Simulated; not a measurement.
# AuSe, PBE: a self-consistent calculation at fixed positions

Program: an electronic-structure code (development build), plane waves with its own PAW datasets. The cell is a known structure type with other elements put in, at an estimated volume. It was generated, and needn't be a real material.

## Input

Lengths are in Å, energies in eV and positions fractional. Keys for the starting density, mixing and convergence are left out.

```yaml
crystal:
  lattice:
    - [0.0, 2.671949, 2.671949]
    - [2.671949, 0.0, 2.671949]
    - [2.671949, 2.671949, 0.0]
  atoms:
    - { symbol: Au, position: [0.5, 0.5, 0.5] }
    - { symbol: Se, position: [0.0, 0.0, 0.0] }
kpoints:
  mp_grid: { grid: [6, 6, 6], shift: [0.0, 0.0, 0.0] }
magnetization:
  spin_polarized: false
scf:
  occupations: { method: fermi_dirac }
  lower_state_search: "off"
hamiltonian:
  pseudopotentials: { kind: paw }
  xc: pbe
basis:
  ecutwfc: 420
```

## Result

- Free energy: -18618.1789 eV per cell, -9309.0895 eV per atom (its zero depends on the PAW datasets)
- Energy extrapolated to zero smearing: -18618.1533 eV per cell
- Valence electrons: 35
- k-points at the start of the run: 16
- Spin: not polarised

Electrons near each atom are the smooth valence density's integral over a sphere (radii in Å: Au 1.40, Se 1.40). The spheres may overlap, only waves up to 11 Å⁻¹ are summed, and the values aren't ionic charges.

| Atom | Electrons |
|---|---|
| Au 1 | 17.90 |
| Se 2 | 15.10 |

Long-wave Fourier components of the smooth valence density, as the integral over the cell of the density times exp(-iG·r), in electrons:

| h k l | d, Å | Re | Im |
|---|---|---|---|
| 0 0 1 | 3.085 | -0.95 | 0.00 |
| 0 1 0 | 3.085 | -0.95 | 0.00 |
| 1 0 0 | 3.085 | -0.95 | 0.00 |
| 1 1 1 | 3.085 | -0.95 | 0.00 |
| 0 1 1 | 2.672 | 20.4 | 0.00 |
| 1 0 1 | 2.672 | 20.4 | 0.00 |
| 1 1 0 | 2.672 | 20.4 | 0.00 |
| 0 1 -1 | 1.889 | 13.7 | 0.00 |
| 1 0 -1 | 1.889 | 13.7 | 0.00 |
| 1 1 2 | 1.889 | 13.7 | 0.00 |
| 1 2 1 | 1.889 | 13.7 | 0.00 |
| 1 -1 0 | 1.889 | 13.7 | 0.00 |
| 2 1 1 | 1.889 | 13.7 | 0.00 |
| 1 1 -1 | 1.611 | 1.59 | 0.00 |

This state isn't known to be the ground state.
